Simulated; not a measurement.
# SnCs2F6, PBE: a self-consistent calculation at fixed positions

Program: an electronic-structure code (development build), plane waves with its own PAW datasets. The cell is a known structure type with other elements put in, then strained and with its atoms displaced. It was generated, and needn't be a real material.

## Input

Lengths are in Å, energies in eV and positions fractional. Keys for the starting density, mixing and convergence are left out.

```yaml
crystal:
  lattice:
    - [-0.005193, 4.376915, 4.379485]
    - [4.37763, -0.013327, 4.387619]
    - [4.379114, 4.386533, -0.014811]
  atoms:
    - { symbol: Sn, position: [0.010071, 0.009492, 0.000872] }
    - { symbol: Cs, position: [0.261039, 0.209495, 0.257342] }
    - { symbol: Cs, position: [0.742009, 0.750602, 0.732003] }
    - { symbol: F, position: [0.786075, 0.241046, 0.175882] }
    - { symbol: F, position: [0.225388, 0.799193, 0.172159] }
    - { symbol: F, position: [0.202323, 0.772282, 0.864793] }
    - { symbol: F, position: [0.787419, 0.185175, 0.828412] }
    - { symbol: F, position: [0.239015, 0.205425, 0.792534] }
    - { symbol: F, position: [0.753938, 0.802123, 0.225829] }
kpoints:
  mp_grid: { grid: [4, 4, 4], shift: [0.5, 0.0, 0.0] }
magnetization:
  spin_polarized: false
scf:
  occupations: { method: gaussian, width: 0.0119 }
  lower_state_search: "off"
hamiltonian:
  pseudopotentials: { kind: paw }
  xc: pbe
basis:
  ecutwfc: 420
```

## Result

- Free energy: -22218.0687 eV per cell, -2468.6743 eV per atom (its zero depends on the PAW datasets)
- Energy extrapolated to zero smearing: -22218.0687 eV per cell
- Valence electrons: 74
- k-points at the start of the run: 32
- Spin: not polarised

Electrons near each atom are the smooth valence density's integral over a sphere (radii in Å: Sn 1.40, Cs 1.40, F 0.96). The spheres may overlap, only waves up to 11 Å⁻¹ are summed, and the values aren't ionic charges.

| Atom | Electrons |
|---|---|
| Sn 1 | 15.52 |
| Cs 2 | 6.72 |
| Cs 3 | 6.72 |
| F 4 | 6.84 |
| F 5 | 6.93 |
| F 6 | 6.98 |
| F 7 | 6.88 |
| F 8 | 6.80 |
| F 9 | 6.74 |

Long-wave Fourier components of the smooth valence density, as its integral over the cell times exp(-iG·r), in electrons:

| h k l | d, Å | Re | Im |
|---|---|---|---|
| 0 0 1 | 5.075 | 26.1 | -1.25 |
| 0 1 0 | 5.073 | 22.1 | -0.35 |
| 1 0 0 | 5.061 | 16.6 | -0.58 |
| 1 1 1 | 5.053 | 22.3 | -2.14 |
| 1 1 0 | 4.391 | 12.9 | -2.38 |
| 1 0 1 | 4.388 | 14.7 | -2.07 |
| 0 1 1 | 4.381 | 15.6 | -1.08 |
| 0 1 -1 | 3.112 | 7.24 | 0.28 |
| 1 0 -1 | 3.104 | 7.33 | -3.24 |
| 1 -1 0 | 3.102 | 5.38 | -0.34 |
| 1 1 2 | 3.099 | 12.3 | 0.22 |
| 1 2 1 | 3.099 | 5.80 | 3.34 |
| 2 1 1 | 3.096 | 4.67 | -1.01 |
| 1 1 -1 | 2.652 | 15.8 | -0.21 |

This state isn't known to be the ground state.
